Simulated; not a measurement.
# Zn4Li4NiO2H2, PBE: a self-consistent calculation at fixed positions

Program: an electronic-structure code (development build), plane waves with its own PAW datasets. The cell is a stack of two films. It was generated, and needn't be a real material.

## Input

Lengths are in Å, energies in eV and positions fractional. Keys for the starting density, mixing and convergence are left out.

```yaml
crystal:
  lattice:
    - [5.014916, 0.024876, -0.003381]
    - [-2.453693, -4.311016, -0.003509]
    - [-0.005628, 0.01, 8.2731]
  atoms:
    - { symbol: Zn, position: [0.658634, 0.031848, 0.217588] }
    - { symbol: Zn, position: [0.97901, 0.691241, 0.559954] }
    - { symbol: Zn, position: [0.958373, 0.702397, 0.293594] }
    - { symbol: Zn, position: [0.302077, 0.360334, 0.639414] }
    - { symbol: Li, position: [0.963474, 0.695292, 0.031908] }
    - { symbol: Li, position: [0.33581, 0.352614, 0.379523] }
    - { symbol: Li, position: [0.29644, 0.344921, 0.121904] }
    - { symbol: Li, position: [0.647798, 0.033322, 0.474375] }
    - { symbol: Ni, position: [0.467911, 0.825579, 0.768134] }
    - { symbol: O, position: [0.797588, 0.131287, 0.937668] }
    - { symbol: O, position: [0.31028, 0.046963, 0.81304] }
    - { symbol: H, position: [0.003283, 0.228713, 0.875752] }
    - { symbol: H, position: [0.081002, 0.933219, 0.851411] }
kpoints:
  mp_grid: { grid: [4, 4, 2], shift: [0.0, 0.0, 0.5] }
magnetization:
  spin_polarized: false
scf:
  occupations: { method: fermi_dirac, width: 0.0643 }
  lower_state_search: "off"
hamiltonian:
  pseudopotentials: { kind: paw }
  xc: pbe
basis:
  ecutwfc: 420
```

## Result

- Free energy: -21097.7195 eV per cell, -1622.9015 eV per atom (its zero depends on the PAW datasets)
- Energy extrapolated to zero smearing: -21097.6983 eV per cell
- Valence electrons: 92
- k-points at the start of the run: 16
- Spin: not polarised

Electrons near each atom are the smooth valence density's integral over a sphere (radii in Å: Zn 1.40, Li 1.40, Ni 1.38, O 0.95, H 0.66). The spheres may overlap, only waves up to 11 Å⁻¹ are summed, and the values aren't ionic charges.

| Atom | Electrons |
|---|---|
| Zn 1 | 11.06 |
| Zn 2 | 11.18 |
| Zn 3 | 11.35 |
| Zn 4 | 11.29 |
| Li 5 | 2.77 |
| Li 6 | 2.88 |
| Li 7 | 2.51 |
| Li 8 | 2.88 |
| Ni 9 | 18.17 |
| O 10 | 5.69 |
| O 11 | 5.85 |
| H 12 | 0.92 |
| H 13 | 0.91 |

Long-wave Fourier components of the smooth valence density, as its integral over the cell times exp(-iG·r), in electrons:

| h k l | d, Å | Re | Im |
|---|---|---|---|
| 0 0 1 | 8.273 | -7.97 | 12.1 |
| 1 0 0 | 4.346 | -4.40 | -2.19 |
| 1 -1 0 | 4.318 | -10.3 | 2.89 |
| 0 1 0 | 4.299 | 12.1 | 15.2 |
| 0 0 2 | 4.136 | -22.9 | -2.99 |
| 1 0 -1 | 3.851 | -27.0 | 23.0 |
| 1 0 1 | 3.844 | 13.2 | -10.2 |
| 1 -1 1 | 3.828 | -17.1 | 10.8 |
| 1 -1 -1 | 3.828 | 3.26 | 10.8 |
| 0 1 -1 | 3.818 | 16.3 | -9.04 |
| 0 1 1 | 3.811 | 10.2 | -4.73 |
| 1 0 -2 | 3.000 | 24.5 | 4.87 |
| 1 0 2 | 2.993 | 14.2 | 3.43 |
| 1 -1 2 | 2.987 | 9.76 | -17.6 |

This state isn't known to be the ground state.
